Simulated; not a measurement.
# Sn2Ag2La2, PBE with spin-orbit coupling: a self-consistent calculation at fixed positions

Program: an electronic-structure code (development build), plane waves with its own PAW datasets. The cell is a known structure type with other elements put in, at an estimated volume. It was generated, and needn't be a real material.

## Input

Lengths are in Å, energies in eV and positions fractional. Keys for the starting density, mixing and convergence are left out.

```yaml
crystal:
  lattice:
    - [2.386005, 4.132683, 0.0]
    - [-2.386005, 4.132683, 0.0]
    - [0.0, 0.0, 8.266412]
  atoms:
    - { symbol: Sn, position: [0.3333, 0.3334, 0.4582] }
    - { symbol: Sn, position: [0.6666, 0.6667, 0.9582] }
    - { symbol: Ag, position: [0.3333, 0.3334, 0.0014] }
    - { symbol: Ag, position: [0.6666, 0.6667, 0.5014] }
    - { symbol: La, position: [0.0, 0.0, 0.25] }
    - { symbol: La, position: [0.0, 0.0, 0.75] }
kpoints:
  mp_grid: { grid: [4, 4, 2], shift: [0.0, 0.0, 0.5] }
magnetization:
  noncollinear: true
  spin_orbit: true
scf:
  occupations: { method: cold, width: 0.0362 }
hamiltonian:
  pseudopotentials: { kind: paw_fr }
  xc: pbe
basis:
  ecutwfc: 420
```

## Result

- Free energy: -39753.0559 eV per cell, -6625.5093 eV per atom (its zero depends on the PAW datasets)
- Energy extrapolated to zero smearing: -39753.0552 eV per cell
- Valence electrons: 88
- k-points at the start of the run: 10
- Spin: spinor wavefunctions, with every site's spin moment under 0.01 μB

Electrons near each atom are the smooth valence density's integral over a sphere (radii in Å: Sn 1.40, Ag 1.40, La 1.40). The spheres may overlap, only waves up to 11 Å⁻¹ are summed, and the values aren't ionic charges.

| Atom | Electrons |
|---|---|
| Sn 1 | 12.40 |
| Sn 2 | 12.40 |
| Ag 3 | 18.12 |
| Ag 4 | 18.12 |
| La 5 | 8.16 |
| La 6 | 8.16 |

Long-wave Fourier components of the smooth valence density, as its integral over the cell times exp(-iG·r), in electrons:

| h k l | d, Å | Re | Im |
|---|---|---|---|
| 0 0 2 | 4.133 | 35.8 | 9.87 |
| 1 1 0 | 4.133 | -13.2 | 0.00 |
| 0 1 0 | 4.133 | -13.2 | 0.01 |
| 1 0 0 | 4.133 | -13.2 | -0.01 |
| 1 1 1 | 3.696 | 4.60 | 8.81 |
| 1 1 -1 | 3.696 | -4.60 | 8.81 |
| 0 1 1 | 3.696 | -4.60 | -8.81 |
| 0 1 -1 | 3.696 | 4.59 | -8.81 |
| 1 0 1 | 3.696 | -4.59 | -8.81 |
| 1 0 -1 | 3.696 | 4.60 | -8.81 |
| 1 1 2 | 2.922 | -26.8 | -3.78 |
| 1 1 -2 | 2.922 | -26.8 | 3.78 |
| 0 1 2 | 2.922 | -26.8 | -3.78 |
| 0 1 -2 | 2.922 | -26.8 | 3.79 |

This state isn't known to be the ground state.
